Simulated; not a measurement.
# Be4Co4, r2SCAN: a self-consistent calculation at fixed positions

Program: an electronic-structure code (development build), plane waves with its own PAW datasets. The cell is a crystal's, with a point defect. It was generated, and needn't be a real material.

## Input

Lengths are in Å, energies in eV and positions fractional. Keys for the starting density, mixing and convergence are left out.

```yaml
crystal:
  lattice:
    - [2.543058, 0.028202, -2.542718]
    - [0.063765, 5.23244, 0.007362]
    - [2.549774, 0.035564, 2.549434]
  atoms:
    - { symbol: Be, position: [0.965686, 0.989892, 0.990282] }
    - { symbol: Co, position: [0.999192, 0.510435, 0.996811] }
    - { symbol: Be, position: [0.512118, 0.012751, 0.485162] }
    - { symbol: Be, position: [0.506633, 0.520916, 0.527781] }
    - { symbol: Be, position: [0.991458, 0.245907, 0.496274] }
    - { symbol: Co, position: [0.022047, 0.756104, 0.495571] }
    - { symbol: Co, position: [0.483308, 0.241437, 0.993999] }
    - { symbol: Co, position: [0.505698, 0.793532, 0.994367] }
kpoints:
  mp_grid: { grid: [5, 4, 5], shift: [0.5, 0.5, 0.0] }
magnetization:
  spin_polarized: false
scf:
  occupations: { method: fermi_dirac }
  lower_state_search: "off"
hamiltonian:
  pseudopotentials: { kind: paw }
  xc: r2scan
basis:
  ecutwfc: 500
```

## Result

- Free energy: -20899.0776 eV per cell, -2612.3847 eV per atom (its zero depends on the PAW datasets)
- Energy extrapolated to zero smearing: -20898.9466 eV per cell
- Valence electrons: 76
- k-points at the start of the run: 50
- Spin: not polarised

Electrons near each atom are the smooth valence density's integral over a sphere (radii in Å: Be 1.31, Co 1.39). The spheres may overlap, only waves up to 11 Å⁻¹ are summed, and the values aren't ionic charges.

| Atom | Electrons |
|---|---|
| Be 1 | 3.01 |
| Co 2 | 17.52 |
| Be 3 | 2.84 |
| Be 4 | 2.59 |
| Be 5 | 2.34 |
| Co 6 | 17.55 |
| Co 7 | 17.39 |
| Co 8 | 17.59 |

Long-wave Fourier components of the smooth valence density, as its integral over the cell times exp(-iG·r), in electrons:

| h k l | d, Å | Re | Im |
|---|---|---|---|
| 0 1 0 | 5.231 | -8.23 | 14.5 |
| 0 0 1 | 3.605 | 25.7 | 1.02 |
| 1 0 0 | 3.596 | -0.12 | -2.40 |
| 0 1 1 | 2.996 | -8.01 | -11.9 |
| 1 1 0 | 2.985 | -15.6 | 13.2 |
| 1 -1 0 | 2.942 | -15.5 | -12.9 |
| 0 1 -1 | 2.942 | -8.64 | -11.3 |
| 0 2 0 | 2.616 | -20.8 | 4.11 |
| 1 0 -1 | 2.546 | -22.0 | 1.85 |
| 1 0 1 | 2.546 | -22.0 | -0.04 |
| 1 1 1 | 2.312 | -17.1 | -9.58 |
| 1 -1 -1 | 2.292 | -11.0 | 9.54 |
| 1 1 -1 | 2.287 | -17.5 | -8.80 |
| 1 -1 1 | 2.267 | -11.4 | 9.14 |

This state isn't known to be the ground state.
